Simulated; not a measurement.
# O4Bi2K2, PBE: a self-consistent calculation at fixed positions

Program: an electronic-structure code (development build), plane waves with its own PAW datasets. The cell is strained, with displaced atoms. It was generated, and needn't be a real material.

## Input

Lengths are in Å, energies in eV and positions fractional. Keys for the starting density, mixing and convergence are left out.

```yaml
crystal:
  lattice:
    - [4.007983, 4.011408, 0.002984]
    - [3.97619, -3.979905, -0.008604]
    - [3.489436, 0.006568, -4.984851]
  atoms:
    - { symbol: O, position: [0.581993, 0.928041, 0.710024] }
    - { symbol: O, position: [0.109778, 0.418066, 0.765027] }
    - { symbol: O, position: [0.444071, 0.096561, 0.301285] }
    - { symbol: O, position: [0.946112, 0.483279, 0.284338] }
    - { symbol: Bi, position: [0.179835, 0.924114, 0.714371] }
    - { symbol: Bi, position: [0.858642, 0.145958, 0.240226] }
    - { symbol: K, position: [0.576137, 0.325724, 0.795976] }
    - { symbol: K, position: [0.345116, 0.559791, 0.271328] }
kpoints:
  mp_grid: { grid: [4, 4, 4], shift: [0.0, 0.0, 0.0] }
magnetization:
  spin_polarized: false
scf:
  occupations: { method: fermi_dirac }
  lower_state_search: "off"
hamiltonian:
  pseudopotentials: { kind: paw }
  xc: pbe
basis:
  ecutwfc: 420
```

## Result

- Free energy: -30137.2026 eV per cell, -3767.1503 eV per atom (its zero depends on the PAW datasets)
- Energy extrapolated to zero smearing: -30137.2020 eV per cell
- Valence electrons: 72
- k-points at the start of the run: 36
- Spin: not polarised

Electrons near each atom are the smooth valence density's integral over a sphere (radii in Å: O 0.95, Bi 1.40, K 1.40). The spheres may overlap, only waves up to 11 Å⁻¹ are summed, and the values aren't ionic charges.

| Atom | Electrons |
|---|---|
| O 1 | 5.55 |
| O 2 | 5.48 |
| O 3 | 5.65 |
| O 4 | 5.57 |
| Bi 5 | 12.65 |
| Bi 6 | 12.78 |
| K 7 | 7.93 |
| K 8 | 8.00 |

Long-wave Fourier components of the smooth valence density, as the integral over the cell of the density times exp(-iG·r), in electrons:

| h k l | d, Å | Re | Im |
|---|---|---|---|
| 1 0 0 | 5.080 | 1.41 | -4.88 |
| 0 1 0 | 5.040 | 6.34 | -11.6 |
| 0 0 1 | 4.982 | -4.54 | -0.24 |
| 1 0 1 | 4.771 | 10.8 | -1.47 |
| 0 1 1 | 4.753 | -12.2 | 3.77 |
| 1 -1 0 | 3.996 | -14.2 | 3.40 |
| 1 1 1 | 3.972 | 6.49 | -1.28 |
| 1 1 0 | 3.269 | 5.72 | 1.15 |
| 1 -1 -1 | 3.122 | -11.1 | -2.11 |
| 1 -1 1 | 3.113 | 15.4 | 4.11 |
| 1 1 2 | 2.965 | -9.57 | -4.12 |
| 1 0 -1 | 2.960 | -6.67 | 5.98 |
| 0 1 -1 | 2.948 | 3.24 | -7.65 |
| 2 0 1 | 2.828 | 34.0 | -3.09 |

This state isn't known to be the ground state.
